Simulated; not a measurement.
# Ni4Nb2Ga2, PBE: a self-consistent calculation at fixed positions

Program: an electronic-structure code (development build), plane waves with its own PAW datasets. The cell is disordered. It was generated, and needn't be a real material.

## Input

Lengths are in Å, energies in eV and positions fractional. Keys for the starting density, mixing and convergence are left out.

```yaml
crystal:
  lattice:
    - [4.188209, 0.288157, -0.562612]
    - [0.369111, 4.856381, -0.529364]
    - [0.547212, 1.041131, 5.355752]
  atoms:
    - { symbol: Ni, position: [0.888338, 0.130524, 0.195238] }
    - { symbol: Ni, position: [0.415272, 0.974832, 0.102826] }
    - { symbol: Ni, position: [0.951518, 0.652448, 0.247065] }
    - { symbol: Ni, position: [0.034948, 0.87656, 0.829435] }
    - { symbol: Nb, position: [0.580245, 0.626851, 0.703268] }
    - { symbol: Nb, position: [0.318165, 0.165664, 0.517789] }
    - { symbol: Ga, position: [0.120496, 0.388406, 0.898364] }
    - { symbol: Ga, position: [0.477663, 0.498634, 0.176528] }
kpoints:
  mp_grid: { grid: [4, 4, 4], shift: [0.0, 0.5, 0.0] }
magnetization:
  spin_polarized: false
scf:
  occupations: { method: fermi_dirac }
  lower_state_search: "off"
hamiltonian:
  pseudopotentials: { kind: paw }
  xc: pbe
basis:
  ecutwfc: 420
```

## Result

- Free energy: -40027.1988 eV per cell, -5003.3999 eV per atom (its zero depends on the PAW datasets)
- Energy extrapolated to zero smearing: -40027.0663 eV per cell
- Valence electrons: 124
- k-points at the start of the run: 32
- Spin: not polarised

Electrons near each atom are the smooth valence density's integral over a sphere (radii in Å: Ni 1.38, Nb 1.40, Ga 1.40). The spheres may overlap, only waves up to 11 Å⁻¹ are summed, and the values aren't ionic charges.

| Atom | Electrons |
|---|---|
| Ni 1 | 18.12 |
| Ni 2 | 18.09 |
| Ni 3 | 17.92 |
| Ni 4 | 17.98 |
| Nb 5 | 11.45 |
| Nb 6 | 11.44 |
| Ga 7 | 12.92 |
| Ga 8 | 12.89 |

Long-wave Fourier components of the smooth valence density, as the integral over the cell of the density times exp(-iG·r), in electrons:

| h k l | d, Å | Re | Im |
|---|---|---|---|
| 0 0 1 | 5.458 | 27.6 | -19.6 |
| 0 1 0 | 4.817 | 7.49 | 6.42 |
| 1 0 0 | 4.181 | 13.8 | -9.24 |
| 0 1 1 | 3.793 | -0.10 | 2.37 |
| 0 1 -1 | 3.454 | 13.4 | 4.30 |
| 1 1 0 | 3.439 | -1.72 | -0.77 |
| 1 0 -1 | 3.373 | -4.18 | -5.88 |
| 1 0 1 | 3.268 | 18.3 | -2.44 |
| 1 1 1 | 2.964 | 6.65 | 1.71 |
| 1 -1 0 | 2.936 | 9.33 | -8.98 |
| 1 1 -1 | 2.858 | 1.92 | -2.49 |
| 0 0 2 | 2.729 | -28.4 | -13.6 |
| 1 -1 -1 | 2.677 | -9.40 | -7.52 |
| 1 -1 1 | 2.503 | -6.20 | 19.7 |

This state isn't known to be the ground state. Spin polarisation was switched off, and a magnetic state may lie much lower.
